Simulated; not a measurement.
# Nb2O4Na2TaSe2Bi, a composed functional: a self-consistent calculation at fixed positions

Program: an electronic-structure code (development build), plane waves with its own PAW datasets. The cell is a stack of two films. It was generated, and needn't be a real material.

## Input

Lengths are in Å, energies in eV and positions fractional. Keys for the starting density, mixing and convergence are left out.

```yaml
crystal:
  lattice:
    - [3.22734, -0.031408, -0.026749]
    - [-1.586467, -2.775218, 0.067431]
    - [-0.177009, -0.413048, 21.093106]
  atoms:
    - { symbol: Nb, position: [0.772472, 0.301612, 0.213858] }
    - { symbol: Nb, position: [0.062484, 0.913976, 0.447231] }
    - { symbol: O, position: [0.087655, 0.953591, 0.165749] }
    - { symbol: O, position: [0.695139, 0.26827, 0.400834] }
    - { symbol: O, position: [0.101369, 0.990364, 0.263514] }
    - { symbol: O, position: [0.774026, 0.292143, 0.030092] }
    - { symbol: Na, position: [0.43797, 0.636195, 0.092377] }
    - { symbol: Na, position: [0.430945, 0.69583, 0.31341] }
    - { symbol: Ta, position: [0.328728, 0.361616, 0.655527] }
    - { symbol: Se, position: [0.681425, 0.07209, 0.564891] }
    - { symbol: Se, position: [0.628448, 0.125818, 0.753764] }
    - { symbol: Bi, position: [0.633534, 0.060096, 0.910757] }
kpoints:
  mp_grid: { grid: [6, 6, 1], shift: [0.0, 0.5, 0.5] }
magnetization:
  spin_polarized: false
scf:
  occupations: { method: gaussian, width: 0.0112 }
  lower_state_search: "off"
hamiltonian:
  pseudopotentials: { kind: paw }
  xc: { exchange: rpw86, correlation: lyp }
basis:
  ecutwfc: 420
```

## Result

- Free energy: -47933.7718 eV per cell, -3994.4810 eV per atom (its zero depends on the PAW datasets)
- Energy extrapolated to zero smearing: -47933.7710 eV per cell
- Valence electrons: 128
- k-points at the start of the run: 18
- Spin: not polarised

Electrons near each atom are the smooth valence density's integral over a sphere (radii in Å: Nb 1.40, O 0.95, Na 1.40, Ta 1.40, Se 1.40, Bi 1.40). The spheres may overlap, only waves up to 11 Å⁻¹ are summed, and the values aren't ionic charges.

| Atom | Electrons |
|---|---|
| Nb 1 | 11.73 |
| Nb 2 | 11.39 |
| O 3 | 5.79 |
| O 4 | 5.76 |
| O 5 | 5.86 |
| O 6 | 5.41 |
| Na 7 | 8.58 |
| Na 8 | 8.89 |
| Ta 9 | 11.19 |
| Se 10 | 15.27 |
| Se 11 | 15.09 |
| Bi 12 | 12.74 |

Long-wave Fourier components of the smooth valence density, as its integral over the cell times exp(-iG·r), in electrons:

| h k l | d, Å | Re | Im |
|---|---|---|---|
| 0 0 1 | 21.079 | -10.5 | -4.84 |
| 0 0 2 | 10.539 | -8.43 | -9.53 |
| 0 0 3 | 7.026 | -1.01 | 5.31 |
| 0 0 4 | 5.270 | 3.64 | 7.40 |
| 0 0 5 | 4.216 | -0.66 | 2.86 |
| 0 0 6 | 3.513 | -30.6 | -2.84 |
| 0 0 7 | 3.011 | 1.30 | -16.3 |
| 1 0 0 | 2.817 | -18.1 | 19.1 |
| 1 0 1 | 2.794 | -13.0 | -12.2 |
| 1 0 -1 | 2.791 | 6.48 | 15.3 |
| 0 1 0 | 2.789 | 23.2 | -17.7 |
| 0 1 1 | 2.779 | 8.34 | 10.2 |
| 1 -1 0 | 2.769 | -21.7 | 9.26 |
| 1 -1 -1 | 2.758 | 1.29 | 13.4 |

This state isn't known to be the ground state.
